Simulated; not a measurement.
# V3Ga4, PBE: a self-consistent calculation at fixed positions

Program: an electronic-structure code (development build), plane waves with its own PAW datasets. The cell is a known structure type with other elements put in, at an estimated volume. It was generated, and needn't be a real material.

## Input

Lengths are in Å, energies in eV and positions fractional. Keys for the starting density, mixing and convergence are left out.

```yaml
crystal:
  lattice:
    - [0.0, 3.607544, 0.0]
    - [3.51559, 0.0, 0.0]
    - [1.757795, 1.803772, -7.795518]
  atoms:
    - { symbol: V, position: [0.0, 0.0, 0.0] }
    - { symbol: V, position: [0.31247, 0.81247, 0.37506] }
    - { symbol: V, position: [0.68753, 0.18753, 0.62494] }
    - { symbol: Ga, position: [0.4345, 0.4345, 0.131] }
    - { symbol: Ga, position: [0.5655, 0.5655, 0.869] }
    - { symbol: Ga, position: [0.13649, 0.63649, 0.72702] }
    - { symbol: Ga, position: [0.86351, 0.36351, 0.27298] }
kpoints:
  mp_grid: { grid: [5, 5, 3], shift: [0.5, 0.5, 0.0] }
magnetization:
  spin_polarized: false
scf:
  occupations: { method: fermi_dirac }
  lower_state_search: "off"
hamiltonian:
  pseudopotentials: { kind: paw }
  xc: pbe
basis:
  ecutwfc: 420
```

## Result

- Free energy: -23865.8953 eV per cell, -3409.4136 eV per atom (its zero depends on the PAW datasets)
- Energy extrapolated to zero smearing: -23865.8068 eV per cell
- Valence electrons: 91
- k-points at the start of the run: 38
- Spin: not polarised

Electrons near each atom are the smooth valence density's integral over a sphere (radii in Å: V 1.40, Ga 1.40). The spheres may overlap, only waves up to 11 Å⁻¹ are summed, and the values aren't ionic charges.

| Atom | Electrons |
|---|---|
| V 1 | 12.14 |
| V 2 | 12.09 |
| V 3 | 12.09 |
| Ga 4 | 13.32 |
| Ga 5 | 13.32 |
| Ga 6 | 12.93 |
| Ga 7 | 12.93 |

Long-wave Fourier components of the smooth valence density, as its integral over the cell times exp(-iG·r), in electrons:

| h k l | d, Å | Re | Im |
|---|---|---|---|
| 0 0 1 | 7.795 | 8.03 | 0.00 |
| 0 0 2 | 3.898 | -11.5 | 0.00 |
| 1 0 0 | 3.515 | -2.99 | 0.00 |
| 1 0 1 | 3.515 | -2.99 | 0.00 |
| 0 1 0 | 3.429 | -14.5 | 0.00 |
| 0 1 1 | 3.429 | -14.5 | 0.00 |
| 1 0 2 | 2.963 | 2.26 | 0.00 |
| 1 0 -1 | 2.963 | 2.27 | 0.00 |
| 0 1 2 | 2.912 | 2.32 | 0.00 |
| 0 1 -1 | 2.912 | 2.32 | 0.00 |
| 0 0 3 | 2.599 | 11.7 | 0.00 |
| 1 1 1 | 2.518 | -7.09 | 0.00 |
| 1 -1 0 | 2.518 | -7.09 | 0.00 |
| 1 1 0 | 2.396 | 29.6 | 0.00 |

This state isn't known to be the ground state.
